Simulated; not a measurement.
# Y8Fe2Sr2, a composed functional: a self-consistent calculation at fixed positions

Program: an electronic-structure code (development build), plane waves with its own PAW datasets. The cell is disordered. It was generated, and needn't be a real material.

## Input

Lengths are in Å, energies in eV and positions fractional. Keys for the starting density, mixing and convergence are left out.

```yaml
crystal:
  lattice:
    - [6.540662, 0.666219, 0.135767]
    - [-1.397313, 7.165115, 1.24895]
    - [1.019312, -0.351733, 6.650441]
  atoms:
    - { symbol: "Y", position: [0.075172, 0.286077, 0.110344] }
    - { symbol: "Y", position: [0.250886, 0.99529, 0.380218] }
    - { symbol: "Y", position: [0.309413, 0.668505, 0.121515] }
    - { symbol: "Y", position: [0.684904, 0.48526, 0.247288] }
    - { symbol: Fe, position: [0.654701, 0.122897, 0.412555] }
    - { symbol: Fe, position: [0.275249, 0.397016, 0.443308] }
    - { symbol: Sr, position: [0.926053, 0.193679, 0.685879] }
    - { symbol: Sr, position: [0.725794, 0.923775, 0.073725] }
    - { symbol: "Y", position: [0.592247, 0.461824, 0.810708] }
    - { symbol: "Y", position: [0.807096, 0.791663, 0.507413] }
    - { symbol: "Y", position: [0.302176, 0.021491, 0.835294] }
    - { symbol: "Y", position: [0.095804, 0.58949, 0.754104] }
kpoints:
  mp_grid: { grid: [3, 3, 3], shift: [0.5, 0.0, 0.5] }
magnetization:
  spin_polarized: false
scf:
  occupations: { method: fermi_dirac }
  lower_state_search: "off"
hamiltonian:
  pseudopotentials: { kind: paw }
  xc: { exchange: rpw86, correlation: lda }
basis:
  ecutwfc: 420
```

## Result

- Free energy: -47754.6776 eV per cell, -3979.5565 eV per atom (its zero depends on the PAW datasets)
- Energy extrapolated to zero smearing: -47754.3961 eV per cell
- Valence electrons: 140
- k-points at the start of the run: 14
- Spin: not polarised

Electrons near each atom are the smooth valence density's integral over a sphere (radii in Å: Y 1.40, Fe 1.40, Sr 1.40). The spheres may overlap, only waves up to 11 Å⁻¹ are summed, and the values aren't ionic charges.

| Atom | Electrons |
|---|---|
| Y 1 | 9.13 |
| Y 2 | 9.09 |
| Y 3 | 9.19 |
| Y 4 | 9.10 |
| Fe 5 | 15.58 |
| Fe 6 | 15.56 |
| Sr 7 | 8.37 |
| Sr 8 | 8.27 |
| Y 9 | 9.02 |
| Y 10 | 9.10 |
| Y 11 | 9.02 |
| Y 12 | 9.09 |

Long-wave Fourier components of the smooth valence density, as its integral over the cell times exp(-iG·r), in electrons:

| h k l | d, Å | Re | Im |
|---|---|---|---|
| 0 1 0 | 7.339 | -2.89 | -14.6 |
| 0 0 1 | 6.609 | -16.2 | -10.8 |
| 1 0 0 | 6.451 | -3.35 | -4.35 |
| 0 1 1 | 5.185 | -8.09 | 9.29 |
| 1 -1 0 | 5.112 | 0.91 | 10.8 |
| 1 0 1 | 5.080 | 4.68 | 6.41 |
| 0 1 -1 | 4.676 | -1.37 | 14.4 |
| 1 1 0 | 4.616 | -2.07 | 9.49 |
| 1 0 -1 | 4.260 | 0.25 | -13.1 |
| 1 -1 1 | 4.179 | 5.10 | 0.02 |
| 1 1 1 | 4.175 | 11.2 | -20.9 |
| 1 -1 -1 | 3.920 | -11.9 | 2.58 |
| 0 2 0 | 3.670 | 15.7 | -1.98 |
| 1 1 -1 | 3.486 | 1.74 | -22.6 |

This state isn't known to be the ground state.
